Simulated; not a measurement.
# Te4CdMg2, PBE: a self-consistent calculation at fixed positions

Program: an electronic-structure code (development build), plane waves with its own PAW datasets. The cell is a known structure type with other elements put in, at an estimated volume. It was generated, and needn't be a real material.

## Input

Lengths are in Å, energies in eV and positions fractional. Keys for the starting density, mixing and convergence are left out.

```yaml
crystal:
  lattice:
    - [0.0, 6.079002, 0.0]
    - [6.079002, 0.0, 0.0]
    - [3.039501, 3.039501, -6.174066]
  atoms:
    - { symbol: Te, position: [0.375, 0.375, 0.75] }
    - { symbol: Te, position: [0.625, 0.125, 0.25] }
    - { symbol: Te, position: [0.875, 0.875, 0.75] }
    - { symbol: Te, position: [0.125, 0.625, 0.25] }
    - { symbol: Cd, position: [0.0, 0.0, 0.0] }
    - { symbol: Mg, position: [0.75, 0.25, 0.5] }
    - { symbol: Mg, position: [0.5, 0.5, 0.0] }
kpoints:
  mp_grid: { grid: [4, 4, 3], shift: [0.5, 0.5, 0.5] }
magnetization:
  spin_polarized: false
scf:
  occupations: { method: gaussian, width: 0.2371 }
  lower_state_search: "off"
hamiltonian:
  pseudopotentials: { kind: paw }
  xc: pbe
basis:
  ecutwfc: 420
```

## Result

- Free energy: -40023.6150 eV per cell, -5717.6593 eV per atom (its zero depends on the PAW datasets)
- Energy extrapolated to zero smearing: -40023.5310 eV per cell
- Valence electrons: 104
- k-points at the start of the run: 24
- Spin: not polarised

Electrons near each atom are the smooth valence density's integral over a sphere (radii in Å: Te 1.40, Cd 1.40, Mg 1.40). The spheres may overlap, only waves up to 11 Å⁻¹ are summed, and the values aren't ionic charges.

| Atom | Electrons |
|---|---|
| Te 1 | 14.21 |
| Te 2 | 14.21 |
| Te 3 | 14.21 |
| Te 4 | 14.21 |
| Cd 5 | 18.97 |
| Mg 6 | 9.16 |
| Mg 7 | 9.16 |

Long-wave Fourier components of the smooth valence density, as its integral over the cell times exp(-iG·r), in electrons:

| h k l | d, Å | Re | Im |
|---|---|---|---|
| 0 0 1 | 6.174 | 17.9 | 0.00 |
| 0 1 0 | 5.454 | 8.73 | -8.64 |
| 0 1 1 | 5.454 | 8.73 | 8.64 |
| 1 0 0 | 5.454 | 8.73 | 8.64 |
| 1 0 1 | 5.454 | 8.73 | -8.64 |
| 1 1 1 | 4.298 | 16.1 | 0.00 |
| 1 -1 0 | 4.298 | 16.1 | 0.00 |
| 1 1 0 | 3.528 | 29.9 | 42.8 |
| 1 1 2 | 3.528 | 29.9 | -42.8 |
| 1 -1 1 | 3.528 | 29.9 | 42.8 |
| 1 -1 -1 | 3.528 | 29.9 | -42.8 |
| 0 1 2 | 3.408 | 7.03 | -7.42 |
| 0 1 -1 | 3.408 | 7.03 | 7.42 |
| 1 0 2 | 3.408 | 7.03 | 7.42 |

This state isn't known to be the ground state.
